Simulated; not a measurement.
# Ce4Ni2InGe4, PBE: a self-consistent calculation at fixed positions

Program: an electronic-structure code (development build), plane waves with its own PAW datasets. The cell is a known structure type with other elements put in, then strained and with its atoms displaced. It was generated, and needn't be a real material.

## Input

Lengths are in Å, energies in eV and positions fractional. Keys for the starting density, mixing and convergence are left out.

```yaml
crystal:
  lattice:
    - [0.017628, 4.464583, 0.047769]
    - [8.018241, -2.1999, 0.00671]
    - [2.176669, -0.067378, -6.872027]
  atoms:
    - { symbol: Ce, position: [0.370995, 0.697269, 0.870261] }
    - { symbol: Ce, position: [0.624814, 0.298633, 0.070873] }
    - { symbol: Ce, position: [0.52436, 0.133327, 0.620448] }
    - { symbol: Ce, position: [0.50519, 0.81882, 0.406122] }
    - { symbol: Ni, position: [0.195281, 0.415014, 0.416091] }
    - { symbol: Ni, position: [0.809423, 0.539793, 0.635697] }
    - { symbol: In, position: [0.012129, 0.03064, 0.010488] }
    - { symbol: Ge, position: [0.208246, 0.149982, 0.332955] }
    - { symbol: Ge, position: [0.934701, 0.882282, 0.68103] }
    - { symbol: Ge, position: [0.22637, 0.447181, 0.713093] }
    - { symbol: Ge, position: [0.688426, 0.519887, 0.332768] }
kpoints:
  mp_grid: { grid: [4, 3, 3], shift: [0.5, 0.0, 0.5] }
magnetization:
  spin_polarized: false
scf:
  occupations: { method: fermi_dirac }
  lower_state_search: "off"
hamiltonian:
  pseudopotentials: { kind: paw }
  xc: pbe
basis:
  ecutwfc: 420
```

## Result

- Free energy: -60761.6805 eV per cell, -5523.7891 eV per atom (its zero depends on the PAW datasets)
- Energy extrapolated to zero smearing: -60761.2681 eV per cell
- Valence electrons: 153
- k-points at the start of the run: 18
- Spin: not polarised

Electrons near each atom are the smooth valence density's integral over a sphere (radii in Å: Ce 1.40, Ni 1.38, In 1.40, Ge 1.40). The spheres may overlap, only waves up to 11 Å⁻¹ are summed, and the values aren't ionic charges.

| Atom | Electrons |
|---|---|
| Ce 1 | 9.52 |
| Ce 2 | 9.47 |
| Ce 3 | 9.54 |
| Ce 4 | 9.40 |
| Ni 5 | 17.90 |
| Ni 6 | 17.82 |
| In 7 | 11.49 |
| Ge 8 | 13.39 |
| Ge 9 | 13.20 |
| Ge 10 | 13.41 |
| Ge 11 | 13.24 |

Long-wave Fourier components of the smooth valence density, as its integral over the cell times exp(-iG·r), in electrons:

| h k l | d, Å | Re | Im |
|---|---|---|---|
| 0 1 0 | 7.661 | -23.1 | -9.57 |
| 0 0 1 | 6.879 | -35.3 | 9.60 |
| 0 1 1 | 6.104 | 3.46 | -3.07 |
| 0 1 -1 | 4.495 | 41.0 | 3.97 |
| 1 0 0 | 4.302 | 6.80 | -6.98 |
| 1 -1 0 | 4.269 | 24.9 | -3.56 |
| 0 2 1 | 3.874 | -21.3 | 0.83 |
| 0 2 0 | 3.830 | 30.5 | 5.25 |
| 1 -1 -1 | 3.809 | -2.88 | 9.14 |
| 1 0 1 | 3.755 | -6.78 | 14.0 |
| 0 1 2 | 3.560 | 11.4 | -11.4 |
| 1 0 -1 | 3.549 | 6.44 | -7.41 |
| 1 -1 1 | 3.470 | -4.48 | -7.19 |
| 0 0 2 | 3.439 | -7.52 | 3.21 |

This state isn't known to be the ground state.
